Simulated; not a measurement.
# Ag3Cd6Au3, r2SCAN: a self-consistent calculation at fixed positions

Program: an electronic-structure code (development build), plane waves with its own PAW datasets. The cell is a slab in vacuum. It was generated, and needn't be a real material.

## Input

Lengths are in Å, energies in eV and positions fractional. Keys for the starting density, mixing and convergence are left out.

```yaml
crystal:
  lattice:
    - [6.722427, 0.0, 0.0]
    - [0.099417, 4.560503, 0.0]
    - [0.0, 0.0, 22.22525189]
  atoms:
    - { symbol: Ag, position: [0.213085, 0.746163, 0.39326905] }
    - { symbol: Ag, position: [0.738831, 0.300479, 0.50833893] }
    - { symbol: Ag, position: [0.259705, 0.786391, 0.60764633] }
    - { symbol: Cd, position: [0.524425, 0.31839, 0.38426056] }
    - { symbol: Cd, position: [0.000686, 0.756668, 0.50004641] }
    - { symbol: Cd, position: [0.499634, 0.236115, 0.60143038] }
    - { symbol: Cd, position: [0.97446, 0.250251, 0.38244786] }
    - { symbol: Cd, position: [0.494903, 0.754824, 0.49980661] }
    - { symbol: Cd, position: [0.988376, 0.345574, 0.60953295] }
    - { symbol: Au, position: [0.732903, 0.727734, 0.39657041] }
    - { symbol: Au, position: [0.248013, 0.314593, 0.49623708] }
    - { symbol: Au, position: [0.752856, 0.830571, 0.61755214] }
kpoints:
  mp_grid: { grid: [3, 4, 1], shift: [0.0, 0.5, 0.0] }
magnetization:
  spin_polarized: false
scf:
  occupations: { method: fermi_dirac, width: 0.0187 }
  lower_state_search: "off"
hamiltonian:
  pseudopotentials: { kind: paw }
  xc: r2scan
efield:
  axis: 3
  dipole_correction: true
basis:
  ecutwfc: 500
```

## Result

- Free energy: -111908.5353 eV per cell, -9325.7113 eV per atom (its zero depends on the PAW datasets)
- Energy extrapolated to zero smearing: -111908.5323 eV per cell
- Valence electrons: 234
- k-points at the start of the run: 6
- Spin: not polarised

Electrons near each atom are the smooth valence density's integral over a sphere (radii in Å: Ag 1.40, Cd 1.40, Au 1.40). The spheres may overlap, only waves up to 11 Å⁻¹ are summed, and the values aren't ionic charges.

| Atom | Electrons |
|---|---|
| Ag 1 | 18.03 |
| Ag 2 | 18.15 |
| Ag 3 | 18.05 |
| Cd 4 | 18.85 |
| Cd 5 | 18.84 |
| Cd 6 | 18.88 |
| Cd 7 | 18.73 |
| Cd 8 | 18.86 |
| Cd 9 | 18.75 |
| Au 10 | 17.98 |
| Au 11 | 17.93 |
| Au 12 | 17.86 |

Long-wave Fourier components of the smooth valence density, as the integral over the cell of the density times exp(-iG·r), in electrons:

| h k l | d, Å | Re | Im |
|---|---|---|---|
| 0 0 1 | 22.225 | -196 | -0.24 |
| 0 0 2 | 11.113 | 103 | -0.66 |
| 0 0 3 | 7.408 | -2.83 | 2.85 |
| 1 0 0 | 6.721 | 0.32 | 6.46 |
| 1 0 1 | 6.433 | 1.48 | -5.46 |
| 1 0 -1 | 6.433 | -0.10 | -2.85 |
| 1 0 2 | 5.751 | -4.44 | 1.37 |
| 1 0 -2 | 5.751 | -1.33 | -3.59 |
| 0 0 4 | 5.556 | -57.5 | -5.24 |
| 1 0 3 | 4.978 | 6.21 | 2.32 |
| 1 0 -3 | 4.978 | 2.61 | 8.92 |
| 0 1 0 | 4.561 | -16.1 | 2.06 |
| 0 1 1 | 4.467 | 12.8 | 5.01 |
| 0 1 -1 | 4.467 | 16.4 | -11.2 |

This state isn't known to be the ground state.
